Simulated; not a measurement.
# HgSb2O6, r2SCAN: a self-consistent calculation at fixed positions

Program: an electronic-structure code (development build), plane waves with its own PAW datasets. The cell is a known structure type with other elements put in, then strained and with its atoms displaced. It was generated, and needn't be a real material.

## Input

Lengths are in Å, energies in eV and positions fractional. Keys for the starting density, mixing and convergence are left out.

```yaml
crystal:
  lattice:
    - [5.050363, 0.007371, 0.002367]
    - [-2.518798, 4.390026, 0.001818]
    - [0.002432, 0.003563, 5.211414]
  atoms:
    - { symbol: Hg, position: [0.99467, 0.993061, 0.008893] }
    - { symbol: Sb, position: [0.329184, 0.661374, 0.49358] }
    - { symbol: Sb, position: [0.665159, 0.335501, 0.499917] }
    - { symbol: O, position: [0.384397, 0.00316, 0.292598] }
    - { symbol: O, position: [0.994469, 0.377481, 0.297192] }
    - { symbol: O, position: [0.622801, 0.619855, 0.294746] }
    - { symbol: O, position: [0.992584, 0.615908, 0.700157] }
    - { symbol: O, position: [0.62236, 0.000474, 0.702524] }
    - { symbol: O, position: [0.374204, 0.375358, 0.704901] }
kpoints:
  mp_grid: { grid: [4, 4, 4], shift: [0.5, 0.0, 0.0] }
magnetization:
  spin_polarized: false
scf:
  occupations: { method: fermi_dirac }
  lower_state_search: "off"
hamiltonian:
  pseudopotentials: { kind: paw }
  xc: r2scan
basis:
  ecutwfc: 500
```

## Result

- Free energy: -30232.2097 eV per cell, -3359.1344 eV per atom (its zero depends on the PAW datasets)
- Energy extrapolated to zero smearing: -30232.2097 eV per cell
- Valence electrons: 86
- k-points at the start of the run: 32
- Spin: not polarised

Electrons near each atom are the smooth valence density's integral over a sphere (radii in Å: Hg 1.40, Sb 1.40, O 0.95). The spheres may overlap, only waves up to 11 Å⁻¹ are summed, and the values aren't ionic charges.

| Atom | Electrons |
|---|---|
| Hg 1 | 18.22 |
| Sb 2 | 14.59 |
| Sb 3 | 14.81 |
| O 4 | 5.88 |
| O 5 | 5.91 |
| O 6 | 5.90 |
| O 7 | 5.89 |
| O 8 | 5.85 |
| O 9 | 5.87 |

Long-wave Fourier components of the smooth valence density, as the integral over the cell of the density times exp(-iG·r), in electrons:

| h k l | d, Å | Re | Im |
|---|---|---|---|
| 0 0 1 | 5.211 | -16.6 | -1.46 |
| 0 1 0 | 4.394 | -0.63 | 0.16 |
| 1 0 0 | 4.384 | 0.05 | 0.87 |
| 1 -1 0 | 4.373 | 0.05 | -0.38 |
| 0 1 1 | 3.361 | 25.1 | 0.14 |
| 1 0 1 | 3.357 | 23.6 | 0.00 |
| 0 1 -1 | 3.357 | 24.2 | 1.36 |
| 1 0 -1 | 3.352 | 23.9 | 0.75 |
| 1 -1 1 | 3.350 | 24.1 | -0.40 |
| 1 -1 -1 | 3.350 | 23.8 | 0.27 |
| 0 0 2 | 2.606 | 6.17 | -0.94 |
| 1 1 0 | 2.537 | 14.2 | 1.07 |
| 1 -2 0 | 2.531 | 14.7 | -0.50 |
| 2 -1 0 | 2.525 | 14.9 | 0.26 |

This state isn't known to be the ground state.
